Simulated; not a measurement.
# Li3Ge2Zr, PBE: a self-consistent calculation at fixed positions

Program: an electronic-structure code (development build), plane waves with its own PAW datasets. The cell is a crystal's, with a point defect. It was generated, and needn't be a real material.

## Input

Lengths are in Å, energies in eV and positions fractional. Keys for the starting density, mixing and convergence are left out.

```yaml
crystal:
  lattice:
    - [4.81101, 0.047896, -0.102336]
    - [-2.364026, 4.130045, 0.000533]
    - [-2.52305, 1.285659, 6.272739]
  atoms:
    - { symbol: Li, position: [0.777861, 0.20437, 0.359625] }
    - { symbol: Li, position: [0.930516, 0.069279, 0.776615] }
    - { symbol: Li, position: [0.06219, 0.942779, 0.213686] }
    - { symbol: Ge, position: [0.606324, 0.36818, 0.89831] }
    - { symbol: Ge, position: [0.367718, 0.628706, 0.09413] }
    - { symbol: Zr, position: [0.485678, 0.490549, 0.4898] }
kpoints:
  mp_grid: { grid: [5, 5, 3], shift: [0.0, 0.5, 0.5] }
magnetization:
  spin_polarized: false
scf:
  occupations: { method: gaussian, width: 0.0215 }
  lower_state_search: "off"
hamiltonian:
  pseudopotentials: { kind: paw }
  xc: pbe
basis:
  ecutwfc: 420
```

## Result

- Free energy: -13386.0386 eV per cell, -2231.0064 eV per atom (its zero depends on the PAW datasets)
- Energy extrapolated to zero smearing: -13386.0379 eV per cell
- Valence electrons: 49
- k-points at the start of the run: 38
- Spin: not polarised

Electrons near each atom are the smooth valence density's integral over a sphere (radii in Å: Li 1.40, Ge 1.40, Zr 1.40). The spheres may overlap, only waves up to 11 Å⁻¹ are summed, and the values aren't ionic charges.

| Atom | Electrons |
|---|---|
| Li 1 | 2.78 |
| Li 2 | 2.59 |
| Li 3 | 2.61 |
| Ge 4 | 12.82 |
| Ge 5 | 12.85 |
| Zr 6 | 10.08 |

Long-wave Fourier components of the smooth valence density, as its integral over the cell times exp(-iG·r), in electrons:

| h k l | d, Å | Re | Im |
|---|---|---|---|
| 0 0 1 | 6.233 | 10.0 | -2.09 |
| 0 1 0 | 4.074 | -18.6 | -2.83 |
| 1 0 0 | 4.052 | -19.8 | 0.15 |
| 1 -1 -1 | 4.050 | -16.5 | -2.34 |
| 1 0 -1 | 3.899 | 3.62 | -1.14 |
| 0 1 1 | 3.762 | 4.69 | 1.60 |
| 1 -1 0 | 3.741 | 8.36 | 1.35 |
| 0 1 -1 | 3.142 | -13.0 | 1.83 |
| 1 -1 -2 | 3.131 | -12.8 | 0.41 |
| 0 0 2 | 3.116 | 8.42 | 2.69 |
| 1 0 1 | 3.050 | -12.9 | -2.53 |
| 1 0 -2 | 2.861 | 1.24 | 0.00 |
| 0 1 2 | 2.747 | 2.40 | 0.20 |
| 1 -1 1 | 2.738 | 4.92 | 0.97 |

This state isn't known to be the ground state.
